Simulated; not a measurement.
# I4Hg2Ag2, a composed functional: a self-consistent calculation at fixed positions

Program: an electronic-structure code (development build), plane waves with its own PAW datasets. The cell is a known structure type with other elements put in, at an estimated volume. It was generated, and needn't be a real material.

## Input

Lengths are in Å, energies in eV and positions fractional. Keys for the starting density, mixing and convergence are left out.

```yaml
crystal:
  lattice:
    - [-4.190528, 4.190528, 3.848855]
    - [4.190528, -4.190528, 3.848855]
    - [4.190528, 4.190528, -3.848855]
  atoms:
    - { symbol: I, position: [0.682, 0.182, 0.864] }
    - { symbol: I, position: [0.182, 0.318, 0.5] }
    - { symbol: I, position: [0.318, 0.818, 0.136] }
    - { symbol: I, position: [0.818, 0.682, 0.5] }
    - { symbol: Hg, position: [0.25, 0.25, 0.0] }
    - { symbol: Hg, position: [0.75, 0.75, 0.0] }
    - { symbol: Ag, position: [0.25, 0.75, 0.5] }
    - { symbol: Ag, position: [0.75, 0.25, 0.5] }
kpoints:
  mp_grid: { grid: [3, 3, 3], shift: [0.5, 0.5, 0.5] }
magnetization:
  spin_polarized: false
scf:
  occupations: { method: gaussian, width: 0.0876 }
  lower_state_search: "off"
hamiltonian:
  pseudopotentials: { kind: paw }
  xc:
    exchange: { pbe: { weight: 1.0, kappa: 0.875, mu: 0.1074 } }
    correlation: lyp
basis:
  ecutwfc: 420
```

## Result

- Free energy: -71824.1952 eV per cell, -8978.0244 eV per atom (its zero depends on the PAW datasets)
- Energy extrapolated to zero smearing: -71824.1770 eV per cell
- Valence electrons: 146
- k-points at the start of the run: 6
- Spin: not polarised

Electrons near each atom are the smooth valence density's integral over a sphere (radii in Å: I 1.40, Hg 1.40, Ag 1.40). The spheres may overlap, only waves up to 11 Å⁻¹ are summed, and the values aren't ionic charges.

| Atom | Electrons |
|---|---|
| I 1 | 15.01 |
| I 2 | 15.01 |
| I 3 | 15.01 |
| I 4 | 15.01 |
| Hg 5 | 18.39 |
| Hg 6 | 18.39 |
| Ag 7 | 17.92 |
| Ag 8 | 17.92 |

Long-wave Fourier components of the smooth valence density, as its integral over the cell times exp(-iG·r), in electrons:

| h k l | d, Å | Re | Im |
|---|---|---|---|
| 0 0 1 | 5.926 | -8.84 | 0.00 |
| 1 -1 0 | 5.926 | -8.84 | 0.00 |
| 1 -1 1 | 4.191 | 27.9 | 0.00 |
| 1 -1 -1 | 4.191 | 27.9 | 0.00 |
| 1 1 -1 | 3.849 | -10.4 | 0.00 |
| 0 1 1 | 3.370 | 30.4 | 0.00 |
| 0 1 -2 | 3.370 | -30.4 | 0.00 |
| 1 0 1 | 3.370 | -30.4 | 0.00 |
| 1 0 -2 | 3.370 | 30.4 | 0.00 |
| 1 -2 0 | 3.370 | -30.4 | 0.00 |
| 1 -2 1 | 3.370 | 30.4 | 0.00 |
| 2 -1 0 | 3.370 | 30.4 | 0.00 |
| 2 -1 -1 | 3.370 | -30.4 | 0.00 |
| 0 2 -1 | 3.228 | -7.32 | 0.00 |

This state isn't known to be the ground state.
